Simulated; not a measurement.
# I2C4Cs2Pd, r2SCAN: a self-consistent calculation at fixed positions

Program: an electronic-structure code (development build), plane waves with its own PAW datasets. The cell is a known structure type with other elements put in, then strained and with its atoms displaced. It was generated, and needn't be a real material.

## Input

Lengths are in Å, energies in eV and positions fractional. Keys for the starting density, mixing and convergence are left out.

```yaml
crystal:
  lattice:
    - [-3.615239, 3.589709, 3.933738]
    - [3.622046, -3.618102, 3.965632]
    - [3.611738, 3.614601, -3.959465]
  atoms:
    - { symbol: I, position: [0.351313, 0.341208, 0.002071] }
    - { symbol: I, position: [0.662925, 0.661527, 0.013039] }
    - { symbol: C, position: [0.204079, 0.186754, 0.391159] }
    - { symbol: C, position: [0.196346, 0.800583, 0.997064] }
    - { symbol: C, position: [0.805386, 0.796751, 0.60195] }
    - { symbol: C, position: [0.793644, 0.212148, 0.015661] }
    - { symbol: Cs, position: [0.771814, 0.249721, 0.499437] }
    - { symbol: Cs, position: [0.247315, 0.74271, 0.496715] }
    - { symbol: Pd, position: [0.012835, 0.996006, 0.996623] }
kpoints:
  mp_grid: { grid: [4, 4, 4], shift: [0.0, 0.5, 0.0] }
magnetization:
  spin_polarized: false
scf:
  occupations: { method: fermi_dirac, width: 0.0696 }
  lower_state_search: "off"
hamiltonian:
  pseudopotentials: { kind: paw }
  xc: r2scan
basis:
  ecutwfc: 500
```

## Result

- Free energy: -34399.9334 eV per cell, -3822.2148 eV per atom (its zero depends on the PAW datasets)
- Energy extrapolated to zero smearing: -34399.8727 eV per cell
- Valence electrons: 86
- k-points at the start of the run: 32
- Spin: not polarised

Electrons near each atom are the smooth valence density's integral over a sphere (radii in Å: I 1.40, C 1.06, Cs 1.40, Pd 1.40). The spheres may overlap, only waves up to 11 Å⁻¹ are summed, and the values aren't ionic charges.

| Atom | Electrons |
|---|---|
| I 1 | 15.27 |
| I 2 | 15.25 |
| C 3 | 3.24 |
| C 4 | 3.29 |
| C 5 | 3.24 |
| C 6 | 3.13 |
| Cs 7 | 6.71 |
| Cs 8 | 6.71 |
| Pd 9 | 17.93 |

Long-wave Fourier components of the smooth valence density, as its integral over the cell times exp(-iG·r), in electrons:

| h k l | d, Å | Re | Im |
|---|---|---|---|
| 0 1 -1 | 5.342 | 3.97 | -0.51 |
| 0 1 0 | 5.339 | 4.13 | 0.53 |
| 1 0 -1 | 5.330 | 1.85 | -1.53 |
| 1 0 0 | 5.304 | 4.68 | -0.58 |
| 1 -1 0 | 5.107 | 32.1 | -2.51 |
| 0 0 1 | 5.102 | 32.4 | -1.50 |
| 1 1 -1 | 3.950 | 6.79 | -0.36 |
| 1 -1 -1 | 3.617 | 35.4 | -2.28 |
| 1 -1 1 | 3.602 | 35.4 | -3.48 |
| 0 2 -1 | 3.134 | 10.9 | 0.84 |
| 1 1 -2 | 3.129 | 12.1 | -1.43 |
| 1 1 0 | 3.117 | 10.8 | -0.57 |
| 2 0 -1 | 3.115 | 11.4 | -3.45 |
| 1 -2 0 | 2.998 | -0.75 | -1.81 |

This state isn't known to be the ground state.
